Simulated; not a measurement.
# O, PBEsol: a self-consistent calculation at fixed positions

Program: an electronic-structure code (development build), plane waves with its own PAW datasets. The system is an isolated atom, molecule or cluster in a periodic box.

## Input

Lengths are in Å, energies in eV and positions fractional. Keys for the starting density, mixing and convergence are left out.

```yaml
crystal:
  lattice:
    - [10.316688, 0.0, 0.0]
    - [0.0, 8.325636, 0.0]
    - [0.0, 0.0, 10.82723]
  atoms:
    - { symbol: O, position: [0.986753, 0.896003, 0.072169] }
kpoints:
  mp_grid: { grid: [1, 1, 1], shift: [0.0, 0.0, 0.0] }
magnetization:
  spin_polarized: false
scf:
  occupations: { method: fermi_dirac }
  lower_state_search: "off"
hamiltonian:
  pseudopotentials: { kind: paw }
  xc: pbesol
basis:
  ecutwfc: 420
```

## Result

- Free energy: -553.4481 eV per cell, -553.4481 eV per atom (its zero depends on the PAW datasets)
- Energy extrapolated to zero smearing: -553.2571 eV per cell
- Valence electrons: 6
- k-points at the start of the run: 1
- Spin: not polarised

Electrons near each atom are the smooth valence density's integral over a sphere (radii in Å: O 0.95). The spheres may overlap, only waves up to 11 Å⁻¹ are summed, and the values aren't ionic charges.

| Atom | Electrons |
|---|---|
| O 1 | 5.00 |

Long-wave Fourier components of the smooth valence density, as its integral over the cell times exp(-iG·r), in electrons:

| h k l | d, Å | Re | Im |
|---|---|---|---|
| 0 0 1 | 10.827 | 5.23 | -2.55 |
| 1 0 0 | 10.317 | 5.78 | 0.48 |
| 0 1 0 | 8.326 | 4.53 | 3.46 |
| 1 0 1 | 7.469 | 5.25 | -2.04 |
| 1 0 -1 | 7.469 | 4.84 | 2.88 |
| 0 1 1 | 6.600 | 5.42 | 1.10 |
| 0 1 -1 | 6.600 | 2.48 | 4.95 |
| 1 1 0 | 6.479 | 4.09 | 3.71 |
| 1 -1 0 | 6.479 | 4.65 | -2.98 |
| 1 1 1 | 5.560 | 5.14 | 1.50 |
| 1 1 -1 | 5.560 | 1.99 | 4.98 |
| 1 -1 1 | 5.560 | 2.79 | -4.58 |
| 1 -1 -1 | 5.560 | 5.32 | -0.62 |
| 0 0 2 | 5.414 | 3.28 | -4.20 |

This state isn't known to be the ground state.
